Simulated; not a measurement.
# S2O8Ni2, a composed functional: a self-consistent calculation at fixed positions

Program: an electronic-structure code (development build), plane waves with its own PAW datasets. The cell is a known structure type with other elements put in, at an estimated volume. It was generated, and needn't be a real material.

## Input

Lengths are in Å, energies in eV and positions fractional. Keys for the starting density, mixing and convergence are left out.

```yaml
crystal:
  lattice:
    - [8.760258, 0.0, 0.0]
    - [0.0, 6.76975, 0.0]
    - [-0.534992, 0.0, 4.769541]
  atoms:
    - { symbol: S, position: [0.32, 0.25, 0.98] }
    - { symbol: S, position: [0.68, 0.75, 0.02] }
    - { symbol: O, position: [0.38, 0.25, 0.71] }
    - { symbol: O, position: [0.62, 0.75, 0.29] }
    - { symbol: Ni, position: [0.0, 0.0, 0.0] }
    - { symbol: Ni, position: [0.0, 0.5, 0.0] }
    - { symbol: O, position: [0.15, 0.25, 0.92] }
    - { symbol: O, position: [0.85, 0.75, 0.08] }
    - { symbol: O, position: [0.38, 0.07, 0.12] }
    - { symbol: O, position: [0.62, 0.57, 0.88] }
    - { symbol: O, position: [0.62, 0.93, 0.88] }
    - { symbol: O, position: [0.38, 0.43, 0.12] }
kpoints:
  mp_grid: { grid: [2, 3, 4], shift: [0.0, 0.0, 0.5] }
magnetization:
  spin_polarized: false
scf:
  occupations: { method: fermi_dirac, width: 0.0809 }
  lower_state_search: "off"
hamiltonian:
  pseudopotentials: { kind: paw }
  xc: { exchange: r2scan, correlation: pbe }
basis:
  ecutwfc: 500
```

## Result

- Free energy: -18031.5679 eV per cell, -1502.6307 eV per atom (its zero depends on the PAW datasets)
- Energy extrapolated to zero smearing: -18031.3436 eV per cell
- Valence electrons: 96
- k-points at the start of the run: 8
- Spin: not polarised

Electrons near each atom are the smooth valence density's integral over a sphere (radii in Å: S 1.32, O 0.95, Ni 1.38). The spheres may overlap, only waves up to 11 Å⁻¹ are summed, and the values aren't ionic charges.

| Atom | Electrons |
|---|---|
| S 1 | 10.42 |
| S 2 | 10.42 |
| O 3 | 5.88 |
| O 4 | 5.88 |
| Ni 5 | 16.81 |
| Ni 6 | 16.81 |
| O 7 | 5.95 |
| O 8 | 5.95 |
| O 9 | 5.87 |
| O 10 | 5.87 |
| O 11 | 5.87 |
| O 12 | 5.87 |

Long-wave Fourier components of the smooth valence density, as its integral over the cell times exp(-iG·r), in electrons:

| h k l | d, Å | Re | Im |
|---|---|---|---|
| 1 0 0 | 8.706 | 10.7 | 0.00 |
| 1 1 0 | 5.344 | -30.6 | 0.00 |
| 1 -1 0 | 5.344 | 30.6 | 0.00 |
| 0 0 1 | 4.769 | 61.5 | 0.00 |
| 1 0 -1 | 4.394 | 22.1 | 0.00 |
| 2 0 0 | 4.353 | 24.9 | 0.00 |
| 1 0 1 | 3.999 | 25.6 | 0.00 |
| 0 1 1 | 3.899 | 9.65 | 0.00 |
| 0 1 -1 | 3.899 | -9.65 | 0.00 |
| 1 1 -1 | 3.686 | -14.6 | 0.00 |
| 1 -1 -1 | 3.686 | 14.6 | 0.00 |
| 2 1 0 | 3.661 | 13.2 | 0.00 |
| 2 -1 0 | 3.661 | -13.2 | 0.00 |
| 1 1 1 | 3.443 | -14.4 | 0.00 |

This state isn't known to be the ground state.
